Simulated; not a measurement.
# Ba2Zn2S2P2, a composed functional: a self-consistent calculation at fixed positions

Program: an electronic-structure code (development build), plane waves with its own PAW datasets. The cell is a known structure type with other elements put in, at an estimated volume. It was generated, and needn't be a real material.

## Input

Lengths are in Å, energies in eV and positions fractional. Keys for the starting density, mixing and convergence are left out.

```yaml
crystal:
  lattice:
    - [4.15267, 0.0, 0.0]
    - [2.076335, -6.736519, 0.0]
    - [0.0, 0.0, -6.412064]
  atoms:
    - { symbol: Ba, position: [0.39205, 0.2159, 0.75] }
    - { symbol: Ba, position: [0.60795, 0.7841, 0.25] }
    - { symbol: Zn, position: [0.09778, 0.80444, 0.75] }
    - { symbol: Zn, position: [0.90222, 0.19556, 0.25] }
    - { symbol: S, position: [0.69394, 0.61212, 0.75] }
    - { symbol: S, position: [0.30606, 0.38788, 0.25] }
    - { symbol: P, position: [0.0, 0.0, 0.0] }
    - { symbol: P, position: [0.0, 0.0, 0.5] }
kpoints:
  mp_grid: { grid: [5, 3, 3], shift: [0.0, 0.5, 0.5] }
magnetization:
  spin_polarized: false
scf:
  occupations: { method: fermi_dirac }
  lower_state_search: "off"
hamiltonian:
  pseudopotentials: { kind: paw }
  xc: { exchange: { slater: 0.49, pbe: 0.51 }, correlation: pbe }
basis:
  ecutwfc: 420
```

## Result

- Free energy: -21432.0198 eV per cell, -2679.0025 eV per atom (its zero depends on the PAW datasets)
- Energy extrapolated to zero smearing: -21431.9520 eV per cell
- Valence electrons: 66
- k-points at the start of the run: 16
- Spin: not polarised

Electrons near each atom are the smooth valence density's integral over a sphere (radii in Å: Ba 1.40, Zn 1.40, S 1.32, P 1.39). The spheres may overlap, only waves up to 11 Å⁻¹ are summed, and the values aren't ionic charges.

| Atom | Electrons |
|---|---|
| Ba 1 | 7.43 |
| Ba 2 | 7.43 |
| Zn 3 | 11.89 |
| Zn 4 | 11.89 |
| S 5 | 5.22 |
| S 6 | 5.22 |
| P 7 | 5.01 |
| P 8 | 5.01 |

Long-wave Fourier components of the smooth valence density, as its integral over the cell times exp(-iG·r), in electrons:

| h k l | d, Å | Re | Im |
|---|---|---|---|
| 0 1 0 | 6.737 | 11.1 | 0.00 |
| 0 1 1 | 4.644 | -12.7 | 0.00 |
| 0 1 -1 | 4.644 | 12.7 | 0.00 |
| 1 0 0 | 3.968 | 10.6 | 0.00 |
| 1 1 0 | 3.968 | 10.6 | 0.00 |
| 1 0 1 | 3.374 | 9.47 | 0.00 |
| 1 0 -1 | 3.374 | -9.47 | 0.00 |
| 1 1 1 | 3.374 | -9.47 | 0.00 |
| 1 1 -1 | 3.374 | 9.47 | 0.00 |
| 0 2 0 | 3.368 | -15.8 | 0.00 |
| 0 0 2 | 3.206 | -26.3 | 0.00 |
| 1 2 0 | 3.049 | 7.13 | 0.00 |
| 1 -1 0 | 3.049 | 7.12 | 0.00 |
| 0 2 1 | 2.982 | -2.72 | 0.00 |

This state isn't known to be the ground state.
